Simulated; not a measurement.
# W2O8Cd2, a composed functional: a self-consistent calculation at fixed positions

Program: an electronic-structure code (development build), plane waves with its own PAW datasets. The cell matches entry 1530434 of the Crystallography Open Database, at 1.001 times its volume per atom.

## Input

Lengths are in Å, energies in eV and positions fractional. Keys for the starting density, mixing and convergence are left out.

```yaml
crystal:
  lattice:
    - [5.01517624, 0.0, 0.0]
    - [-0.1297463, 5.09055895, 0.0]
    - [0.0, 0.0, 5.86854654]
  atoms:
    - { symbol: W, position: [0.0, 0.25, 0.1784] }
    - { symbol: W, position: [0.0, 0.75, 0.8216] }
    - { symbol: O, position: [0.2037, 0.4474, 0.9033] }
    - { symbol: O, position: [0.7963, 0.0526, 0.9033] }
    - { symbol: O, position: [0.7963, 0.5526, 0.0967] }
    - { symbol: O, position: [0.2037, 0.9474, 0.0967] }
    - { symbol: O, position: [0.2429, 0.3874, 0.3719] }
    - { symbol: O, position: [0.7571, 0.1126, 0.3719] }
    - { symbol: O, position: [0.7571, 0.6126, 0.6281] }
    - { symbol: O, position: [0.2429, 0.8874, 0.6281] }
    - { symbol: Cd, position: [0.5, 0.75, 0.3018] }
    - { symbol: Cd, position: [0.5, 0.25, 0.6982] }
kpoints:
  mp_grid: { grid: [4, 4, 3], shift: [0.0, 0.0, 0.0] }
magnetization:
  spin_polarized: false
scf:
  occupations: { method: gaussian, width: 0.0134 }
  lower_state_search: "off"
hamiltonian:
  pseudopotentials: { kind: paw }
  xc:
    exchange: { pbe: { weight: 1.0, kappa: 1.195, mu: 0.17 } }
    correlation: lyp
basis:
  ecutwfc: 420
```

## Result

- Free energy: -41561.4146 eV per cell, -3463.4512 eV per atom (its zero depends on the PAW datasets)
- Energy extrapolated to zero smearing: -41561.4146 eV per cell
- Valence electrons: 116
- k-points at the start of the run: 20
- Spin: not polarised

Electrons near each atom are the smooth valence density's integral over a sphere (radii in Å: W 1.40, O 0.95, Cd 1.40). The spheres may overlap, only waves up to 11 Å⁻¹ are summed, and the values aren't ionic charges.

| Atom | Electrons |
|---|---|
| W 1 | 13.52 |
| W 2 | 13.52 |
| O 3 | 5.78 |
| O 4 | 5.78 |
| O 5 | 5.78 |
| O 6 | 5.78 |
| O 7 | 5.76 |
| O 8 | 5.76 |
| O 9 | 5.76 |
| O 10 | 5.76 |
| Cd 11 | 18.71 |
| Cd 12 | 18.71 |

Long-wave Fourier components of the smooth valence density, as its integral over the cell times exp(-iG·r), in electrons:

| h k l | d, Å | Re | Im |
|---|---|---|---|
| 0 0 1 | 5.869 | 1.41 | 0.00 |
| 1 0 0 | 5.013 | -5.58 | 0.00 |
| 0 1 1 | 3.845 | 7.34 | 0.00 |
| 0 1 -1 | 3.845 | -7.34 | 0.00 |
| 1 0 1 | 3.812 | 21.5 | 0.00 |
| 1 0 -1 | 3.812 | 21.5 | 0.00 |
| 1 -1 1 | 3.080 | 39.0 | 0.00 |
| 1 -1 -1 | 3.080 | -39.0 | 0.00 |
| 1 1 1 | 3.023 | -37.4 | 0.00 |
| 1 1 -1 | 3.023 | 37.4 | 0.00 |
| 0 0 2 | 2.934 | -24.3 | 0.00 |
| 0 2 0 | 2.545 | -20.5 | 0.00 |
| 0 1 2 | 2.542 | -8.46 | 0.00 |
| 0 1 -2 | 2.542 | 8.46 | 0.00 |

This state isn't known to be the ground state.
